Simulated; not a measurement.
# Au2B2Ce, PBE: a self-consistent calculation at fixed positions

Program: an electronic-structure code (development build), plane waves with its own PAW datasets. The cell is a known structure type with other elements put in, then strained and with its atoms displaced. It was generated, and needn't be a real material.

## Input

Lengths are in Å, energies in eV and positions fractional. Keys for the starting density, mixing and convergence are left out.

```yaml
crystal:
  lattice:
    - [-0.020369, 3.928438, -0.051841]
    - [4.00891, -0.020369, 0.197955]
    - [1.759983, 2.015391, -4.672681]
  atoms:
    - { symbol: Au, position: [0.736691, 0.237788, 0.508789] }
    - { symbol: Au, position: [0.256191, 0.749441, 0.498998] }
    - { symbol: B, position: [0.394878, 0.388154, 0.217661] }
    - { symbol: B, position: [0.60634, 0.606649, 0.78251] }
    - { symbol: Ce, position: [0.005069, 0.00488, 0.000846] }
kpoints:
  mp_grid: { grid: [5, 5, 4], shift: [0.0, 0.0, 0.5] }
magnetization:
  spin_polarized: false
scf:
  occupations: { method: fermi_dirac }
  lower_state_search: "off"
hamiltonian:
  pseudopotentials: { kind: paw }
  xc: pbe
basis:
  ecutwfc: 420
```

## Result

- Free energy: -33185.7139 eV per cell, -6637.1428 eV per atom (its zero depends on the PAW datasets)
- Energy extrapolated to zero smearing: -33185.6350 eV per cell
- Valence electrons: 56
- k-points at the start of the run: 50
- Spin: not polarised

Electrons near each atom are the smooth valence density's integral over a sphere (radii in Å: Au 1.40, B 1.15, Ce 1.40). The spheres may overlap, only waves up to 11 Å⁻¹ are summed, and the values aren't ionic charges.

| Atom | Electrons |
|---|---|
| Au 1 | 18.16 |
| Au 2 | 18.15 |
| B 3 | 2.62 |
| B 4 | 2.64 |
| Ce 5 | 9.40 |

Long-wave Fourier components of the smooth valence density, as its integral over the cell times exp(-iG·r), in electrons:

| h k l | d, Å | Re | Im |
|---|---|---|---|
| 0 0 1 | 4.727 | -22.0 | 0.71 |
| 0 1 0 | 3.816 | 4.58 | -0.21 |
| 1 0 1 | 3.660 | 4.22 | -0.22 |
| 1 0 0 | 3.595 | 1.57 | -0.22 |
| 0 1 1 | 3.556 | 3.04 | -0.26 |
| 1 -1 0 | 2.812 | -15.6 | 0.34 |
| 1 1 1 | 2.789 | -15.5 | -1.07 |
| 0 1 -1 | 2.602 | 2.95 | -0.16 |
| 1 -1 1 | 2.515 | 23.0 | -0.85 |
| 1 0 2 | 2.489 | 3.89 | -0.13 |
| 1 1 0 | 2.457 | 22.2 | 1.00 |
| 1 0 -1 | 2.428 | 5.27 | 0.00 |
| 0 1 2 | 2.364 | 2.84 | -0.09 |
| 0 0 2 | 2.364 | 19.1 | -0.91 |

This state isn't known to be the ground state.
